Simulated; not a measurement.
# Sn4Cs4Cl12, a composed functional: a self-consistent calculation at fixed positions

Program: an electronic-structure code (development build), plane waves with its own PAW datasets. The cell is disordered. It was generated, and needn't be a real material.

## Input

Lengths are in Å, energies in eV and positions fractional. Keys for the starting density, mixing and convergence are left out.

```yaml
crystal:
  lattice:
    - [8.220996, 0.451196, -0.860808]
    - [2.067996, 10.535337, 1.740481]
    - [-1.096282, -0.196821, 8.964709]
  atoms:
    - { symbol: Sn, position: [0.006794, 0.421404, 0.373723] }
    - { symbol: Sn, position: [0.394196, 0.951242, 0.138712] }
    - { symbol: Sn, position: [0.839375, 0.646167, 0.550725] }
    - { symbol: Sn, position: [0.764189, 0.805483, 0.819724] }
    - { symbol: Cs, position: [0.089829, 0.462274, 0.962849] }
    - { symbol: Cs, position: [0.036882, 0.798606, 0.245791] }
    - { symbol: Cs, position: [0.325688, 0.139473, 0.717604] }
    - { symbol: Cs, position: [0.531423, 0.44273, 0.389972] }
    - { symbol: Cl, position: [0.45934, 0.778702, 0.520121] }
    - { symbol: Cl, position: [0.588192, 0.132665, 0.259615] }
    - { symbol: Cl, position: [0.266196, 0.206635, 0.30128] }
    - { symbol: Cl, position: [0.094262, 0.928557, 0.875039] }
    - { symbol: Cl, position: [0.12367, 0.76937, 0.670249] }
    - { symbol: Cl, position: [0.556472, 0.444005, 0.849923] }
    - { symbol: Cl, position: [0.215892, 0.531799, 0.606372] }
    - { symbol: Cl, position: [0.714355, 0.928117, 0.49195] }
    - { symbol: Cl, position: [0.7863, 0.058235, 0.905714] }
    - { symbol: Cl, position: [0.88901, 0.147951, 0.480836] }
    - { symbol: Cl, position: [0.671749, 0.607655, 0.033736] }
    - { symbol: Cl, position: [0.007782, 0.146412, 0.106328] }
kpoints:
  mp_grid: { grid: [3, 2, 2], shift: [0.0, 0.0, 0.0] }
magnetization:
  spin_polarized: false
scf:
  occupations: { method: fermi_dirac }
  lower_state_search: "off"
hamiltonian:
  pseudopotentials: { kind: paw }
  xc: { exchange: { slater: 0.62, pbe: 0.38 }, correlation: pbe }
basis:
  ecutwfc: 420
```

## Result

- Free energy: -58276.1784 eV per cell, -2913.8089 eV per atom (its zero depends on the PAW datasets)
- Energy extrapolated to zero smearing: -58275.9972 eV per cell
- Valence electrons: 176
- k-points at the start of the run: 8
- Spin: not polarised

Electrons near each atom are the smooth valence density's integral over a sphere (radii in Å: Sn 1.40, Cs 1.40, Cl 1.28). The spheres may overlap, only waves up to 11 Å⁻¹ are summed, and the values aren't ionic charges.

| Atom | Electrons |
|---|---|
| Sn 1 | 11.90 |
| Sn 2 | 11.79 |
| Sn 3 | 11.96 |
| Sn 4 | 11.86 |
| Cs 5 | 6.66 |
| Cs 6 | 6.65 |
| Cs 7 | 6.65 |
| Cs 8 | 6.65 |
| Cl 9 | 6.06 |
| Cl 10 | 6.05 |
| Cl 11 | 6.06 |
| Cl 12 | 6.06 |
| Cl 13 | 6.06 |
| Cl 14 | 6.05 |
| Cl 15 | 6.06 |
| Cl 16 | 6.05 |
| Cl 17 | 6.03 |
| Cl 18 | 6.02 |
| Cl 19 | 6.04 |
| Cl 20 | 6.01 |

Long-wave Fourier components of the smooth valence density, as the integral over the cell of the density times exp(-iG·r), in electrons:

| h k l | d, Å | Re | Im |
|---|---|---|---|
| 0 1 0 | 10.436 | 6.29 | 15.0 |
| 0 0 1 | 8.668 | -12.2 | -1.46 |
| 1 0 0 | 7.791 | 14.5 | 9.71 |
| 0 1 1 | 7.324 | -4.88 | -6.67 |
| 1 1 0 | 7.201 | -25.5 | 1.89 |
| 1 0 -1 | 6.724 | 4.36 | -6.42 |
| 0 1 -1 | 6.162 | 40.1 | 0.03 |
| 1 1 -1 | 5.895 | 25.3 | -11.5 |
| 1 -1 0 | 5.588 | 6.62 | -4.02 |
| 1 -1 -1 | 5.438 | 6.66 | -26.2 |
| 1 1 1 | 5.240 | -5.80 | -3.28 |
| 0 2 0 | 5.218 | 10.1 | 1.09 |
| 1 0 1 | 5.167 | -15.3 | 0.21 |
| 1 2 0 | 4.972 | 2.49 | -6.46 |

This state isn't known to be the ground state.
